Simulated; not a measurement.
# CoYGe3, a composed functional: a self-consistent calculation at fixed positions

Program: an electronic-structure code (development build), plane waves with its own PAW datasets. The cell is a known structure type with other elements put in, then strained and with its atoms displaced. It was generated, and needn't be a real material.

## Input

Lengths are in Å, energies in eV and positions fractional. Keys for the starting density, mixing and convergence are left out.

```yaml
crystal:
  lattice:
    - [-0.024912, 4.38292, 0.067515]
    - [4.469277, -0.024912, 0.0256]
    - [2.193052, 2.102177, -4.883428]
  atoms:
    - { symbol: Co, position: [0.990566, 0.023266, 0.001654] }
    - { symbol: "Y", position: [0.333082, 0.328799, 0.337149] }
    - { symbol: Ge, position: [0.779245, 0.77395, 0.446323] }
    - { symbol: Ge, position: [0.61834, 0.09968, 0.777465] }
    - { symbol: Ge, position: [0.105718, 0.589066, 0.796082] }
kpoints:
  mp_grid: { grid: [3, 3, 2], shift: [0, 0, 0] }
magnetization:
  spin_polarized: false
scf:
  occupations: { method: fermi_dirac, width: 0.0115 }
hamiltonian:
  pseudopotentials: { kind: paw }
  xc:
    exchange: pbe
    correlation: pbe
    exx: { coeff: 0.139, omega: 0.286 }
basis:
  ecutwfc: 420
```

## Result

The hybrid ran on the mesh above. Its free energy and density were then corrected to a 5×5×4 mesh, by adding the change that a PBE run showed between the two meshes.

- Free energy: -21863.1804 eV per cell, -4372.6361 eV per atom (its zero depends on the PAW datasets)
- Valence electrons: 70
- k-points at the start of the run: 10
- Spin: not polarised

Electrons near each atom are the smooth valence density's integral over a sphere (radii in Å: Co 1.39, Y 1.40, Ge 1.40). The spheres may overlap, only waves up to 11 Å⁻¹ are summed, and the values aren't ionic charges.

| Atom | Electrons |
|---|---|
| Co 1 | 16.99 |
| Y 2 | 8.77 |
| Ge 3 | 13.07 |
| Ge 4 | 12.95 |
| Ge 5 | 12.94 |

Long-wave Fourier components of the smooth valence density, as its integral over the cell times exp(-iG·r), in electrons:

| h k l | d, Å | Re | Im |
|---|---|---|---|
| 0 0 1 | 4.928 | 5.20 | 12.3 |
| 0 1 0 | 4.088 | 12.3 | 2.21 |
| 0 1 1 | 4.052 | 12.5 | -6.85 |
| 1 0 0 | 4.050 | 13.5 | 6.52 |
| 1 0 1 | 3.958 | 13.0 | -4.62 |
| 1 -1 0 | 3.147 | 8.33 | 4.39 |
| 1 1 1 | 3.111 | 8.35 | -2.05 |
| 1 -1 -1 | 2.669 | -1.20 | 27.5 |
| 1 0 -1 | 2.668 | 13.4 | -7.63 |
| 1 1 0 | 2.667 | -3.90 | 23.0 |
| 0 1 -1 | 2.662 | 10.4 | -8.70 |
| 1 -1 1 | 2.635 | -5.36 | -20.8 |
| 0 1 2 | 2.632 | 10.2 | 4.90 |
| 1 1 2 | 2.595 | -2.27 | -25.1 |

This state isn't known to be the ground state.
